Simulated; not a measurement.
# Sc6Sb2Fe, PBE: a self-consistent calculation at fixed positions

Program: an electronic-structure code (development build), plane waves with its own PAW datasets. The cell is disordered. It was generated, and needn't be a real material.

## Input

Lengths are in Å, energies in eV and positions fractional. Keys for the starting density, mixing and convergence are left out.

```yaml
crystal:
  lattice:
    - [5.218269, 0.54726, 1.10199]
    - [0.546439, 7.159947, 0.883832]
    - [-0.426364, 0.049535, 5.81236]
  atoms:
    - { symbol: Sc, position: [0.854512, 0.536831, 0.967058] }
    - { symbol: Sc, position: [0.075798, 0.1193, 0.073082] }
    - { symbol: Sc, position: [0.357557, 0.723736, 0.232484] }
    - { symbol: Sb, position: [0.373216, 0.568421, 0.756401] }
    - { symbol: Sb, position: [0.534635, 0.925266, 0.808342] }
    - { symbol: Sc, position: [0.545551, 0.091132, 0.328158] }
    - { symbol: Sc, position: [0.854104, 0.615942, 0.455787] }
    - { symbol: Sc, position: [0.059205, 0.92513, 0.640671] }
    - { symbol: Fe, position: [0.718533, 0.269736, 0.665974] }
kpoints:
  mp_grid: { grid: [4, 3, 3], shift: [0.0, 0.5, 0.5] }
magnetization:
  spin_polarized: false
scf:
  occupations: { method: fermi_dirac }
  lower_state_search: "off"
hamiltonian:
  pseudopotentials: { kind: paw }
  xc: pbe
basis:
  ecutwfc: 420
```

## Result

- Free energy: -30263.0207 eV per cell, -3362.5579 eV per atom (its zero depends on the PAW datasets)
- Energy extrapolated to zero smearing: -30262.8004 eV per cell
- Valence electrons: 112
- k-points at the start of the run: 19
- Spin: not polarised

Electrons near each atom are the smooth valence density's integral over a sphere (radii in Å: Sc 1.40, Sb 1.40, Fe 1.40). The spheres may overlap, only waves up to 11 Å⁻¹ are summed, and the values aren't ionic charges.

| Atom | Electrons |
|---|---|
| Sc 1 | 9.59 |
| Sc 2 | 9.48 |
| Sc 3 | 9.62 |
| Sb 4 | 13.29 |
| Sb 5 | 13.33 |
| Sc 6 | 9.44 |
| Sc 7 | 9.57 |
| Sc 8 | 9.68 |
| Fe 9 | 15.41 |

Long-wave Fourier components of the smooth valence density, as its integral over the cell times exp(-iG·r), in electrons:

| h k l | d, Å | Re | Im |
|---|---|---|---|
| 0 1 0 | 7.053 | 3.58 | 7.62 |
| 0 0 1 | 5.746 | -3.09 | 22.3 |
| 1 0 0 | 5.220 | -10.4 | 10.2 |
| 0 1 1 | 4.692 | 1.40 | -3.08 |
| 1 1 0 | 4.628 | 11.7 | -9.51 |
| 0 1 -1 | 4.250 | -2.67 | 5.18 |
| 1 0 1 | 4.101 | -6.92 | -15.2 |
| 1 1 1 | 3.938 | -12.0 | 0.21 |
| 1 -1 0 | 3.866 | -19.4 | -1.98 |
| 1 0 -1 | 3.663 | 10.0 | -2.74 |
| 0 2 0 | 3.527 | 8.53 | -16.7 |
| 1 1 -1 | 3.343 | -3.62 | -26.8 |
| 1 -1 1 | 3.251 | 1.62 | 7.64 |
| 1 2 0 | 3.212 | -0.93 | -7.79 |

This state isn't known to be the ground state.
